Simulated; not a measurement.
# Ge4Ca2Be4, r2SCAN: a self-consistent calculation at fixed positions

Program: an electronic-structure code (development build), plane waves with its own PAW datasets. The cell is strained, with displaced atoms. It was generated, and needn't be a real material.

## Input

Lengths are in Å, energies in eV and positions fractional. Keys for the starting density, mixing and convergence are left out.

```yaml
crystal:
  lattice:
    - [4.139489, 0.037283, -0.182083]
    - [0.037283, 3.965609, 0.031307]
    - [-0.44932, 0.077255, 9.825562]
  atoms:
    - { symbol: Ge, position: [0.233495, 0.228005, 0.387204] }
    - { symbol: Ge, position: [0.734471, 0.75968, 0.603702] }
    - { symbol: Ca, position: [0.249718, 0.219461, 0.776579] }
    - { symbol: Ca, position: [0.768958, 0.774008, 0.245401] }
    - { symbol: Be, position: [0.207684, 0.255303, 0.101395] }
    - { symbol: Be, position: [0.736875, 0.688587, 0.877146] }
    - { symbol: Ge, position: [0.75365, 0.277726, 0.007365] }
    - { symbol: Ge, position: [0.299556, 0.76425, 0.002095] }
    - { symbol: Be, position: [0.797212, 0.287937, 0.486468] }
    - { symbol: Be, position: [0.264149, 0.745803, 0.482992] }
kpoints:
  mp_grid: { grid: [4, 5, 2], shift: [0.0, 0.5, 0.5] }
magnetization:
  spin_polarized: false
scf:
  occupations: { method: fermi_dirac }
  lower_state_search: "off"
hamiltonian:
  pseudopotentials: { kind: paw }
  xc: r2scan
basis:
  ecutwfc: 500
```

## Result

- Free energy: -21228.8250 eV per cell, -2122.8825 eV per atom (its zero depends on the PAW datasets)
- Energy extrapolated to zero smearing: -21228.7995 eV per cell
- Valence electrons: 84
- k-points at the start of the run: 20
- Spin: not polarised

Electrons near each atom are the smooth valence density's integral over a sphere (radii in Å: Ge 1.40, Ca 1.40, Be 1.31). The spheres may overlap, only waves up to 11 Å⁻¹ are summed, and the values aren't ionic charges.

| Atom | Electrons |
|---|---|
| Ge 1 | 13.29 |
| Ge 2 | 13.12 |
| Ca 3 | 8.49 |
| Ca 4 | 8.48 |
| Be 5 | 2.27 |
| Be 6 | 2.08 |
| Ge 7 | 13.37 |
| Ge 8 | 13.29 |
| Be 9 | 2.05 |
| Be 10 | 2.12 |

Long-wave Fourier components of the smooth valence density, as its integral over the cell times exp(-iG·r), in electrons:

| h k l | d, Å | Re | Im |
|---|---|---|---|
| 0 0 1 | 9.795 | 6.90 | -1.67 |
| 0 0 2 | 4.898 | 16.8 | 1.49 |
| 1 0 0 | 4.126 | -1.83 | 0.46 |
| 0 1 0 | 3.965 | 2.96 | 0.18 |
| 1 0 -1 | 3.931 | -1.72 | 1.58 |
| 0 1 1 | 3.697 | -4.61 | -1.85 |
| 1 0 1 | 3.686 | -4.59 | -3.17 |
| 0 1 -1 | 3.654 | -0.09 | -0.92 |
| 1 0 -2 | 3.305 | -25.2 | -0.70 |
| 0 0 3 | 3.265 | 23.9 | -0.81 |
| 0 1 2 | 3.107 | 17.0 | 1.71 |
| 0 1 -2 | 3.056 | -22.0 | -0.21 |
| 1 0 2 | 3.025 | 17.4 | 2.81 |
| 1 1 0 | 2.887 | -11.0 | -8.65 |

This state isn't known to be the ground state.
